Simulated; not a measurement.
# TiO3Y, r2SCAN: a self-consistent calculation at fixed positions

Program: an electronic-structure code (development build), plane waves with its own PAW datasets. The cell is a known structure type with other elements put in, at an estimated volume. It was generated, and needn't be a real material.

## Input

Lengths are in Å, energies in eV and positions fractional. Keys for the starting density, mixing and convergence are left out.

```yaml
crystal:
  lattice:
    - [4.11605249, 0.0, 0.0]
    - [0.0, 4.11605249, 0.0]
    - [0.0, 0.0, 4.11605249]
  atoms:
    - { symbol: Ti, position: [0.0, 0.0, 0.0], spin: 1.0 }
    - { symbol: O, position: [0.5, 0.0, 0.0] }
    - { symbol: O, position: [0.0, 0.5, 0.0] }
    - { symbol: O, position: [0.0, 0.0, 0.5] }
    - { symbol: "Y", position: [0.5, 0.5, 0.5] }
kpoints:
  mp_grid: { grid: [5, 5, 5], shift: [0.0, 0.0, 0.0] }
magnetization:
  spin_polarized: true
scf:
  occupations: { method: fermi_dirac, width: 0.0606 }
hamiltonian:
  pseudopotentials: { kind: paw }
  xc: r2scan
basis:
  ecutwfc: 500
```

## Result

- Free energy: -8077.1575 eV per cell, -1615.4315 eV per atom (its zero depends on the PAW datasets)
- Energy extrapolated to zero smearing: -8077.1473 eV per cell
- Valence electrons: 41
- k-points at the start of the run: 10
- Spin: collinear
- Total spin moment of the cell: about 0.8 μB

Electrons near each atom are the smooth valence density's integral over a sphere (radii in Å: Ti 1.40, O 0.95, Y 1.40). The spheres may overlap, only waves up to 11 Å⁻¹ are summed, and the values aren't ionic charges. The spin moments are the program's own, from other spheres that don't overlap.

| Atom | Electrons | Spin moment, μB |
|---|---|---|
| Ti 1 | 11.37 | 0.50 |
| O 2 | 5.67 | -0.01 |
| O 3 | 5.67 | -0.01 |
| O 4 | 5.67 | -0.01 |
| Y 5 | 8.46 | 0.10 |

Long-wave Fourier components of the smooth valence density, as the integral over the cell of the density times exp(-iG·r), in electrons:

| h k l | d, Å | Re | Im |
|---|---|---|---|
| 0 0 1 | 4.116 | 7.25 | 0.00 |
| 0 1 0 | 4.116 | 7.25 | 0.00 |
| 1 0 0 | 4.116 | 7.25 | 0.00 |
| 0 1 1 | 2.910 | 7.54 | 0.00 |
| 0 1 -1 | 2.910 | 7.54 | 0.00 |
| 1 0 1 | 2.910 | 7.54 | 0.00 |
| 1 0 -1 | 2.910 | 7.54 | 0.00 |
| 1 1 0 | 2.910 | 7.54 | 0.00 |
| 1 -1 0 | 2.910 | 7.54 | 0.00 |
| 1 1 1 | 2.376 | -9.19 | 0.00 |
| 1 1 -1 | 2.376 | -9.19 | 0.00 |
| 1 -1 1 | 2.376 | -9.19 | 0.00 |
| 1 -1 -1 | 2.376 | -9.19 | 0.00 |
| 0 0 2 | 2.058 | 17.4 | 0.00 |

This state isn't known to be the ground state.
